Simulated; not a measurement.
# SeLa, PBE: a self-consistent calculation at fixed positions

Program: an electronic-structure code (development build), plane waves with its own PAW datasets. The cell is a known structure type with other elements put in, then strained and with its atoms displaced. It was generated, and needn't be a real material.

## Input

Lengths are in Å, energies in eV and positions fractional. Keys for the starting density, mixing and convergence are left out.

```yaml
crystal:
  lattice:
    - [3.767844, -0.073989, -0.032225]
    - [-0.073989, 3.818452, -0.016101]
    - [-0.035972, -0.017973, 4.327437]
  atoms:
    - { symbol: Se, position: [0.494386, 0.518821, 0.507578] }
    - { symbol: La, position: [0.988619, 0.996298, 0.993665] }
kpoints:
  mp_grid: { grid: [5, 5, 4], shift: [0.0, 0.0, 0.0] }
magnetization:
  spin_polarized: false
scf:
  occupations: { method: fermi_dirac }
  lower_state_search: "off"
hamiltonian:
  pseudopotentials: { kind: paw }
  xc: pbe
basis:
  ecutwfc: 420
```

## Result

- Free energy: -11722.2052 eV per cell, -5861.1026 eV per atom (its zero depends on the PAW datasets)
- Energy extrapolated to zero smearing: -11722.1780 eV per cell
- Valence electrons: 27
- k-points at the start of the run: 51
- Spin: not polarised

Electrons near each atom are the smooth valence density's integral over a sphere (radii in Å: Se 1.40, La 1.40). The spheres may overlap, only waves up to 11 Å⁻¹ are summed, and the values aren't ionic charges.

| Atom | Electrons |
|---|---|
| Se 1 | 14.95 |
| La 2 | 8.13 |

Long-wave Fourier components of the smooth valence density, as its integral over the cell times exp(-iG·r), in electrons:

| h k l | d, Å | Re | Im |
|---|---|---|---|
| 0 0 1 | 4.327 | -6.75 | 0.90 |
| 0 1 0 | 3.816 | -6.86 | 1.62 |
| 1 0 0 | 3.765 | -6.96 | -0.04 |
| 0 1 -1 | 2.875 | 14.3 | -0.81 |
| 1 0 -1 | 2.865 | 14.2 | 0.99 |
| 0 1 1 | 2.849 | 14.0 | -1.51 |
| 1 0 1 | 2.817 | 14.0 | 0.26 |
| 1 -1 0 | 2.734 | 13.4 | 1.72 |
| 1 1 0 | 2.629 | 12.9 | -0.54 |
| 1 -1 -1 | 2.318 | -6.40 | -1.74 |
| 1 -1 1 | 2.305 | -6.52 | -0.73 |
| 1 1 -1 | 2.265 | -6.53 | 0.42 |
| 1 1 1 | 2.229 | -6.44 | 1.37 |
| 0 0 2 | 2.163 | 10.3 | -0.64 |

This state isn't known to be the ground state.
